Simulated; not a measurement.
# Sc2Si2Sm2, PBE: a self-consistent calculation at fixed positions

Program: an electronic-structure code (development build), plane waves with its own PAW datasets. The cell matches entry 1536911 of the Crystallography Open Database, at 1.011 times its volume per atom.

## Input

Lengths are in Å, energies in eV and positions fractional. Keys for the starting density, mixing and convergence are left out.

```yaml
crystal:
  lattice:
    - [0.0, 4.270791, 0.0]
    - [4.270791, 0.0, 0.0]
    - [2.135395, 2.135395, -7.808872]
  atoms:
    - { symbol: Sc, position: [0.5, 0.0, 0.0] }
    - { symbol: Sc, position: [0.0, 0.5, 0.0] }
    - { symbol: Si, position: [0.12, 0.12, 0.76] }
    - { symbol: Si, position: [0.88, 0.88, 0.24] }
    - { symbol: Sm, position: [0.3249, 0.3249, 0.3502] }
    - { symbol: Sm, position: [0.6751, 0.6751, 0.6498] }
kpoints:
  mp_grid: { grid: [5, 5, 3], shift: [0.0, 0.0, 0.5] }
magnetization:
  spin_polarized: false
scf:
  occupations: { method: fermi_dirac }
  lower_state_search: "off"
hamiltonian:
  pseudopotentials: { kind: paw }
  xc: pbe
basis:
  ecutwfc: 420
```

## Result

- Free energy: -22026.9093 eV per cell, -3671.1515 eV per atom (its zero depends on the PAW datasets)
- Energy extrapolated to zero smearing: -22026.0523 eV per cell
- Valence electrons: 62
- k-points at the start of the run: 24
- Spin: not polarised

Electrons near each atom are the smooth valence density's integral over a sphere (radii in Å: Sc 1.40, Si 1.40, Sm 1.40). The spheres may overlap, only waves up to 11 Å⁻¹ are summed, and the values aren't ionic charges.

| Atom | Electrons |
|---|---|
| Sc 1 | 9.62 |
| Sc 2 | 9.62 |
| Si 3 | 3.33 |
| Si 4 | 3.33 |
| Sm 5 | 13.67 |
| Sm 6 | 13.67 |

Long-wave Fourier components of the smooth valence density, as its integral over the cell times exp(-iG·r), in electrons:

| h k l | d, Å | Re | Im |
|---|---|---|---|
| 0 0 1 | 7.809 | 3.51 | 0.00 |
| 0 1 1 | 4.120 | -7.01 | 0.00 |
| 1 0 1 | 4.120 | -7.01 | 0.00 |
| 0 1 0 | 4.120 | -7.01 | 0.00 |
| 1 0 0 | 4.120 | -7.01 | 0.00 |
| 0 0 2 | 3.904 | 4.68 | 0.00 |
| 0 1 2 | 3.302 | 16.8 | 0.00 |
| 0 1 -1 | 3.302 | 16.8 | 0.00 |
| 1 0 2 | 3.302 | 16.8 | 0.00 |
| 1 0 -1 | 3.302 | 16.8 | 0.00 |
| 1 1 1 | 3.020 | 7.04 | 0.00 |
| 1 -1 0 | 3.020 | 7.04 | 0.00 |
| 1 1 0 | 2.817 | -21.3 | 0.00 |
| 1 1 2 | 2.817 | -21.3 | 0.00 |

This state isn't known to be the ground state.
